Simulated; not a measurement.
# O6TaYBa2H, PBEsol with spin-orbit coupling: a self-consistent calculation at fixed positions

Program: an electronic-structure code (development build), plane waves with its own PAW datasets. The cell is a crystal's, with a point defect. It was generated, and needn't be a real material.

## Input

Lengths are in Å, energies in eV and positions fractional. Keys for the starting density, mixing and convergence are left out.

```yaml
crystal:
  lattice:
    - [-0.056665, 5.898863, -0.090218]
    - [5.814343, -0.056665, -0.053881]
    - [2.917051, 2.985082, -4.395559]
  atoms:
    - { symbol: O, position: [0.277463, 0.245899, 0.001345] }
    - { symbol: O, position: [0.237589, 0.714662, 0.023434] }
    - { symbol: O, position: [0.727544, 0.758459, 0.001399] }
    - { symbol: O, position: [0.753151, 0.293396, 0.010186] }
    - { symbol: Ta, position: [0.501057, 0.510566, 0.007996] }
    - { symbol: O, position: [0.272371, 0.271496, 0.463331] }
    - { symbol: O, position: [0.733749, 0.74543, 0.531087] }
    - { symbol: "Y", position: [0.994888, 0.010791, 0.006552] }
    - { symbol: Ba, position: [0.756532, 0.260024, 0.495927] }
    - { symbol: Ba, position: [0.258254, 0.741256, 0.4941] }
    - { symbol: H, position: [0.610719, 0.634531, 0.527147] }
kpoints:
  mp_grid: { grid: [4, 4, 4], shift: [0.5, 0.5, 0.0] }
magnetization:
  noncollinear: true
  spin_orbit: true
scf:
  occupations: { method: fermi_dirac }
hamiltonian:
  pseudopotentials: { kind: paw_fr }
  xc: pbesol
basis:
  ecutwfc: 420
```

## Result

- Free energy: -28753.8022 eV per cell, -2613.9820 eV per atom (its zero depends on the PAW datasets)
- Energy extrapolated to zero smearing: -28753.7522 eV per cell
- Valence electrons: 81
- k-points at the start of the run: 32
- Spin: spinor wavefunctions, with every site's spin moment under 0.01 μB

Electrons near each atom are the smooth valence density's integral over a sphere (radii in Å: O 0.95, Ta 1.40, Y 1.40, Ba 1.40, H 0.66). The spheres may overlap, only waves up to 11 Å⁻¹ are summed, and the values aren't ionic charges.

| Atom | Electrons |
|---|---|
| O 1 | 5.72 |
| O 2 | 5.72 |
| O 3 | 5.76 |
| O 4 | 5.73 |
| Ta 5 | 12.14 |
| O 6 | 5.69 |
| O 7 | 5.91 |
| Y 8 | 9.32 |
| Ba 9 | 7.41 |
| Ba 10 | 7.41 |
| H 11 | 1.08 |

Long-wave Fourier components of the smooth valence density, as the integral over the cell of the density times exp(-iG·r), in electrons:

| h k l | d, Å | Re | Im |
|---|---|---|---|
| 1 0 1 | 4.941 | -3.77 | 0.05 |
| 0 1 1 | 4.865 | -3.60 | 0.10 |
| 1 0 0 | 4.803 | -4.79 | 0.72 |
| 0 1 0 | 4.782 | -6.02 | 0.63 |
| 0 0 1 | 4.322 | 15.2 | -2.42 |
| 1 -1 0 | 4.181 | 16.1 | 1.57 |
| 1 1 1 | 4.099 | 15.0 | -1.93 |
| 1 1 2 | 3.026 | 9.45 | -3.32 |
| 1 -1 1 | 3.017 | 9.40 | 0.19 |
| 1 -1 -1 | 2.993 | 9.24 | -0.70 |
| 2 0 1 | 2.948 | 9.58 | 0.43 |
| 1 1 0 | 2.925 | 8.98 | -0.57 |
| 0 2 1 | 2.906 | 9.75 | -0.60 |
| 1 0 2 | 2.620 | -0.29 | 0.83 |

This state isn't known to be the ground state.
